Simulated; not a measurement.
# Bi2S2Zr2, PBE: a self-consistent calculation at fixed positions

Program: an electronic-structure code (development build), plane waves with its own PAW datasets. The cell is a known structure type with other elements put in, then strained and with its atoms displaced. It was generated, and needn't be a real material.

## Input

Lengths are in Å, energies in eV and positions fractional. Keys for the starting density, mixing and convergence are left out.

```yaml
crystal:
  lattice:
    - [4.134777, -0.008772, 0.051116]
    - [-0.008772, 4.177176, -0.06593]
    - [0.116199, -0.149875, 8.48848]
  atoms:
    - { symbol: Bi, position: [0.981954, 0.970811, 0.019156] }
    - { symbol: Bi, position: [0.481895, 0.495193, 0.990479] }
    - { symbol: S, position: [0.988445, 0.481289, 0.624516] }
    - { symbol: S, position: [0.499575, 0.012728, 0.356742] }
    - { symbol: Zr, position: [0.039841, 0.480866, 0.266286] }
    - { symbol: Zr, position: [0.494338, 0.954116, 0.720753] }
kpoints:
  mp_grid: { grid: [4, 4, 2], shift: [0.0, 0.0, 0.5] }
magnetization:
  spin_polarized: false
scf:
  occupations: { method: fermi_dirac, width: 0.0351 }
  lower_state_search: "off"
hamiltonian:
  pseudopotentials: { kind: paw }
  xc: pbe
basis:
  ecutwfc: 420
```

## Result

- Free energy: -34967.1027 eV per cell, -5827.8504 eV per atom (its zero depends on the PAW datasets)
- Energy extrapolated to zero smearing: -34967.0955 eV per cell
- Valence electrons: 66
- k-points at the start of the run: 16
- Spin: not polarised

Electrons near each atom are the smooth valence density's integral over a sphere (radii in Å: Bi 1.40, S 1.32, Zr 1.40). The spheres may overlap, only waves up to 11 Å⁻¹ are summed, and the values aren't ionic charges.

| Atom | Electrons |
|---|---|
| Bi 1 | 13.12 |
| Bi 2 | 13.13 |
| S 3 | 5.17 |
| S 4 | 5.19 |
| Zr 5 | 9.83 |
| Zr 6 | 9.72 |

Long-wave Fourier components of the smooth valence density, as its integral over the cell times exp(-iG·r), in electrons:

| h k l | d, Å | Re | Im |
|---|---|---|---|
| 0 0 1 | 8.483 | 16.9 | -1.38 |
| 0 0 2 | 4.242 | 4.58 | -2.61 |
| 0 1 0 | 4.175 | -0.47 | 2.09 |
| 1 0 0 | 4.134 | -0.22 | -2.00 |
| 0 1 -1 | 3.797 | 2.22 | -5.40 |
| 1 0 1 | 3.755 | -1.33 | -10.6 |
| 0 1 1 | 3.698 | -3.07 | 8.58 |
| 1 0 -1 | 3.679 | 1.80 | 10.5 |
| 0 1 -2 | 3.026 | -1.46 | 0.90 |
| 1 0 2 | 2.999 | 1.07 | -3.31 |
| 1 -1 0 | 2.943 | -0.44 | 3.53 |
| 1 1 0 | 2.932 | -0.97 | 2.01 |
| 0 1 2 | 2.927 | 0.56 | -0.35 |
| 1 0 -2 | 2.923 | -0.38 | 6.27 |

This state isn't known to be the ground state.
